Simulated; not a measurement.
# ErB6, PBE: a self-consistent calculation at fixed positions

Program: an electronic-structure code (development build), plane waves with its own PAW datasets. The cell matches entry 5910118 of the Crystallography Open Database, at 0.967 times its volume per atom.

## Input

Lengths are in Å, energies in eV and positions fractional. Keys for the starting density, mixing and convergence are left out.

```yaml
crystal:
  lattice:
    - [4.05620766, 0.0, 0.0]
    - [0.0, 4.05620766, 0.0]
    - [0.0, 0.0, 4.05620766]
  atoms:
    - { symbol: Er, position: [0.0, 0.0, 0.0] }
    - { symbol: B, position: [0.5, 0.5, 0.207] }
    - { symbol: B, position: [0.5, 0.5, 0.793] }
    - { symbol: B, position: [0.207, 0.5, 0.5] }
    - { symbol: B, position: [0.793, 0.5, 0.5] }
    - { symbol: B, position: [0.5, 0.207, 0.5] }
    - { symbol: B, position: [0.5, 0.793, 0.5] }
kpoints:
  mp_grid: { grid: [5, 5, 5], shift: [0.0, 0.0, 0.0] }
magnetization:
  spin_polarized: true
scf:
  occupations: { method: fermi_dirac }
hamiltonian:
  pseudopotentials: { kind: paw }
  xc: pbe
basis:
  ecutwfc: 420
```

## Result

- Free energy: -13025.5229 eV per cell, -1860.7890 eV per atom (its zero depends on the PAW datasets)
- Energy extrapolated to zero smearing: -13025.4427 eV per cell
- Valence electrons: 40
- k-points at the start of the run: 63 (the crystal's symmetry wasn't imposed)
- Spin: collinear
- Total spin moment of the cell: about 2.4 μB

Electrons near each atom are the smooth valence density's integral over a sphere (radii in Å: Er 1.40, B 1.15). The spheres may overlap, only waves up to 11 Å⁻¹ are summed, and the values aren't ionic charges. The spin moments are the program's own, from other spheres that don't overlap.

| Atom | Electrons | Spin moment, μB |
|---|---|---|
| Er 1 | 19.87 | 2.40 |
| B 2 | 3.83 | 0.00 |
| B 3 | 3.83 | 0.00 |
| B 4 | 3.83 | 0.00 |
| B 5 | 3.83 | 0.00 |
| B 6 | 3.83 | 0.00 |
| B 7 | 3.83 | 0.00 |

Long-wave Fourier components of the smooth valence density, as its integral over the cell times exp(-iG·r), in electrons:

| h k l | d, Å | Re | Im |
|---|---|---|---|
| 0 0 1 | 4.056 | 9.97 | 0.00 |
| 0 1 0 | 4.056 | 9.97 | 0.00 |
| 1 0 0 | 4.056 | 9.97 | 0.00 |
| 0 1 1 | 2.868 | 15.3 | 0.00 |
| 0 1 -1 | 2.868 | 15.3 | 0.00 |
| 1 0 1 | 2.868 | 15.3 | 0.00 |
| 1 0 -1 | 2.868 | 15.3 | 0.00 |
| 1 1 0 | 2.868 | 15.3 | 0.00 |
| 1 -1 0 | 2.868 | 15.3 | 0.00 |
| 1 1 1 | 2.342 | 13.5 | 0.00 |
| 1 1 -1 | 2.342 | 13.5 | 0.00 |
| 1 -1 1 | 2.342 | 13.5 | 0.00 |
| 1 -1 -1 | 2.342 | 13.5 | 0.00 |
| 0 0 2 | 2.028 | 11.8 | 0.00 |

This state isn't known to be the ground state. An open f shell has many self-consistent states, and a run often ends in a higher one.
